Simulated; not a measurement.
# PdZn, PBEsol: a self-consistent calculation at fixed positions

Program: an electronic-structure code (development build), plane waves with its own PAW datasets. The cell is a known structure type with other elements put in, then strained and with its atoms displaced. It was generated, and needn't be a real material.

## Input

Lengths are in Å, energies in eV and positions fractional. Keys for the starting density, mixing and convergence are left out.

```yaml
crystal:
  lattice:
    - [3.046541, 0.00723, 0.000166]
    - [0.00723, 3.051357, 0.007677]
    - [0.000166, 0.007677, 3.053497]
  atoms:
    - { symbol: Pd, position: [0.498313, 0.495579, 0.511561] }
    - { symbol: Zn, position: [0.974318, 0.953201, 0.97666] }
kpoints:
  mp_grid: { grid: [6, 6, 6], shift: [0.5, 0.0, 0.0] }
magnetization:
  spin_polarized: false
scf:
  occupations: { method: fermi_dirac }
  lower_state_search: "off"
hamiltonian:
  pseudopotentials: { kind: paw }
  xc: pbesol
basis:
  ecutwfc: 420
```

## Result

- Free energy: -10188.6110 eV per cell, -5094.3055 eV per atom (its zero depends on the PAW datasets)
- Energy extrapolated to zero smearing: -10188.6002 eV per cell
- Valence electrons: 30
- k-points at the start of the run: 108
- Spin: not polarised

Electrons near each atom are the smooth valence density's integral over a sphere (radii in Å: Pd 1.40, Zn 1.40). The spheres may overlap, only waves up to 11 Å⁻¹ are summed, and the values aren't ionic charges.

| Atom | Electrons |
|---|---|
| Pd 1 | 17.44 |
| Zn 2 | 11.46 |

Long-wave Fourier components of the smooth valence density, as its integral over the cell times exp(-iG·r), in electrons:

| h k l | d, Å | Re | Im |
|---|---|---|---|
| 0 0 1 | 3.054 | -3.36 | 2.12 |
| 0 1 0 | 3.051 | -3.66 | 2.16 |
| 1 0 0 | 3.046 | -3.40 | 1.25 |
| 0 1 1 | 2.164 | 14.3 | 2.52 |
| 1 1 0 | 2.161 | 14.3 | 3.29 |
| 1 0 1 | 2.157 | 14.6 | 1.54 |
| 1 0 -1 | 2.157 | 14.9 | 0.78 |
| 0 1 -1 | 2.153 | 14.8 | 1.81 |
| 1 -1 0 | 2.151 | 14.9 | -1.03 |
| 1 1 1 | 1.767 | -1.29 | 3.45 |
| 1 -1 -1 | 1.761 | -0.48 | -1.90 |
| 1 1 -1 | 1.761 | -0.50 | 1.07 |
| 1 -1 1 | 1.756 | -0.23 | 0.61 |
| 0 0 2 | 1.527 | 9.08 | 0.79 |

This state isn't known to be the ground state.
